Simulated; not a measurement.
# Pu4Pt8, PBE +U: a self-consistent calculation at fixed positions

Program: an electronic-structure code (development build), plane waves with its own PAW datasets. The cell matches entry 4343604 of the Crystallography Open Database, at 1.035 times its volume per atom.

## Input

Lengths are in Å, energies in eV and positions fractional. Keys for the starting density, mixing and convergence are left out.

```yaml
crystal:
  lattice:
    - [3.86040872, 7.72081745, 3.86040872]
    - [3.86040872, 0.0, 3.86040872]
    - [-3.86040872, 0.0, 3.86040872]
  atoms:
    - { symbol: Pu, position: [0.0, 0.0, 0.0], spin: 5.0 }
    - { symbol: Pu, position: [0.5, 0.0, 0.5], spin: 5.0 }
    - { symbol: Pu, position: [0.25, 0.25, 0.0], spin: 5.0 }
    - { symbol: Pu, position: [0.75, 0.25, 0.5], spin: 5.0 }
    - { symbol: Pt, position: [0.125, 0.625, 0.5] }
    - { symbol: Pt, position: [0.625, 0.625, 0.0] }
    - { symbol: Pt, position: [0.375, 0.625, 0.75] }
    - { symbol: Pt, position: [0.875, 0.625, 0.25] }
    - { symbol: Pt, position: [0.375, 0.625, 0.25] }
    - { symbol: Pt, position: [0.875, 0.625, 0.75] }
    - { symbol: Pt, position: [0.125, 0.125, 0.5] }
    - { symbol: Pt, position: [0.625, 0.125, 0.0] }
kpoints:
  mp_grid: { grid: [3, 4, 4], shift: [0.0, 0.5, 0.0] }
magnetization:
  spin_polarized: true
scf:
  occupations: { method: fermi_dirac }
hamiltonian:
  pseudopotentials: { kind: paw }
  xc: pbe
  hubbard:
    projectors: all-electron-ortho-atomic
    sites: [{ species: Pu, l: f, u_eff: 4.99 }]
basis:
  ecutwfc: 420
```

## Result

- Free energy: -160476.8622 eV per cell, -13373.0719 eV per atom (its zero depends on the PAW datasets)
- Energy extrapolated to zero smearing: -160476.7827 eV per cell
- Valence electrons: 208
- k-points at the start of the run: 18
- Spin: collinear

Electrons near each atom are the smooth valence density's integral over a sphere (radii in Å: Pu 1.40, Pt 1.40). The spheres may overlap, only waves up to 11 Å⁻¹ are summed, and the values aren't ionic charges. The spin moments are the program's own, from other spheres that don't overlap.

| Atom | Electrons | Spin moment, μB |
|---|---|---|
| Pu 1 | 13.23 | 4.94 |
| Pu 2 | 13.23 | 4.94 |
| Pu 3 | 13.23 | 4.94 |
| Pu 4 | 13.23 | 4.94 |
| Pt 5 | 17.12 | -0.05 |
| Pt 6 | 17.12 | -0.05 |
| Pt 7 | 17.12 | -0.05 |
| Pt 8 | 17.12 | -0.05 |
| Pt 9 | 17.12 | -0.05 |
| Pt 10 | 17.12 | -0.05 |
| Pt 11 | 17.12 | -0.06 |
| Pt 12 | 17.12 | -0.06 |

Long-wave Fourier components of the smooth valence density, as the integral over the cell of the density times exp(-iG·r), in electrons:

| h k l | d, Å | Re | Im |
|---|---|---|---|
| 0 1 0 | 4.458 | -18.3 | 18.3 |
| 1 0 1 | 4.458 | -18.3 | 18.3 |
| 1 0 -1 | 4.458 | -18.3 | 18.3 |
| 2 1 0 | 4.458 | -18.3 | -18.3 |
| 1 -1 1 | 2.730 | 25.7 | 0.00 |
| 1 -1 -1 | 2.730 | 25.7 | 0.00 |
| 3 1 1 | 2.730 | 25.7 | 0.00 |
| 3 1 -1 | 2.730 | 25.7 | 0.00 |
| 0 0 2 | 2.730 | 25.7 | 0.00 |
| 2 2 0 | 2.730 | 25.7 | 0.00 |
| 2 -1 0 | 2.328 | 32.9 | -32.9 |
| 3 0 1 | 2.328 | 32.9 | 32.9 |
| 3 0 -1 | 2.328 | 32.9 | 32.9 |
| 4 1 0 | 2.328 | 32.9 | -32.9 |

This state isn't known to be the ground state. An open f shell has many self-consistent states, and a run often ends in a higher one.
